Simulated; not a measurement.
# La2NiO3C, PBE +U with spin-orbit coupling: a self-consistent calculation at fixed positions

Program: an electronic-structure code (development build), plane waves with its own PAW datasets. The cell is a crystal's, with a point defect. It was generated, and needn't be a real material.

## Input

Lengths are in Å, energies in eV and positions fractional. Keys for the starting density, mixing and convergence are left out.

```yaml
crystal:
  lattice:
    - [0.084965, 3.893271, -0.012403]
    - [3.928059, 0.084965, 0.007659]
    - [1.993996, 2.009387, -6.448595]
  atoms:
    - { symbol: La, position: [0.387612, 0.409581, 0.27637] }
    - { symbol: La, position: [0.610763, 0.646533, 0.724002] }
    - { symbol: Ni, position: [0.060337, 0.006161, 0.978851], spin: 2, spin_axis: [0.02182, 0.99976, -0.00318] }
    - { symbol: O, position: [0.454609, 0.969756, 0.019152] }
    - { symbol: O, position: [0.06077, 0.524617, 0.97671] }
    - { symbol: O, position: [0.16924, 0.178298, 0.653075] }
    - { symbol: C, position: [0.793606, 0.84676, 0.321515] }
kpoints:
  mp_grid: { grid: [5, 5, 3], shift: [0.0, 0.0, 0.5] }
magnetization:
  noncollinear: true
  spin_orbit: true
scf:
  occupations: { method: fermi_dirac }
hamiltonian:
  pseudopotentials: { kind: paw_fr }
  xc: pbe
  hubbard:
    projectors: all-electron-ortho-atomic
    sites: [{ species: Ni, l: d, u_eff: 4.92 }]
total_charge: -1
basis:
  ecutwfc: 420
```

## Result

- Free energy: -20291.7080 eV per cell, -2898.8154 eV per atom (its zero depends on the PAW datasets)
- Energy extrapolated to zero smearing: -20291.6672 eV per cell
- Valence electrons: 63
- k-points at the start of the run: 75
- Spin: spinor wavefunctions
- Total spin moment of the cell: about (0.0, 1.1, 0.0) μB

Electrons near each atom are the smooth valence density's integral over a sphere (radii in Å: La 1.40, Ni 1.38, O 0.95, C 1.06). The spheres may overlap, only waves up to 11 Å⁻¹ are summed, and the values aren't ionic charges. The spin moments are the program's own, under a smooth weight round each atom that overlaps its neighbours', so an atom can show some of a neighbour's spin and they needn't add up to the total.

| Atom | Electrons | Spin moment (x, y, z), μB |
|---|---|---|
| La 1 | 8.40 | 0.00, -0.01, 0.00 |
| La 2 | 8.34 | 0.00, -0.01, 0.00 |
| Ni 3 | 18.91 | 0.03, 1.28, -0.01 |
| O 4 | 5.87 | 0.00, 0.18, 0.00 |
| O 5 | 5.77 | 0.00, 0.16, 0.00 |
| O 6 | 5.64 | 0.00, 0.07, 0.00 |
| C 7 | 3.59 | -0.01, -0.27, -0.01 |

Eigenvalues of the Hubbard occupation matrices (spin and orbital together):

- Ni 3 3d: 0.23 0.37 0.92 0.96 0.98 0.98 0.99 0.99 0.99 0.99

Long-wave Fourier components of the smooth valence density, as its integral over the cell times exp(-iG·r), in electrons:

| h k l | d, Å | Re | Im |
|---|---|---|---|
| 0 0 1 | 6.446 | 20.1 | 3.58 |
| 0 1 0 | 3.759 | 10.6 | 0.53 |
| 0 1 1 | 3.751 | 12.6 | 4.67 |
| 1 0 1 | 3.731 | 13.0 | -3.04 |
| 1 0 0 | 3.718 | 8.34 | -10.3 |
| 0 0 2 | 3.223 | 10.7 | 1.74 |
| 0 1 -1 | 2.904 | 12.3 | 0.39 |
| 1 0 2 | 2.893 | 13.7 | -3.61 |
| 0 1 2 | 2.892 | 13.1 | 0.38 |
| 1 0 -1 | 2.875 | 10.3 | -10.4 |
| 1 1 1 | 2.825 | 18.0 | -4.19 |
| 1 -1 0 | 2.705 | 16.6 | -1.58 |
| 1 1 2 | 2.589 | -0.88 | 0.02 |
| 1 1 0 | 2.586 | 1.44 | -6.84 |

This state isn't known to be the ground state.
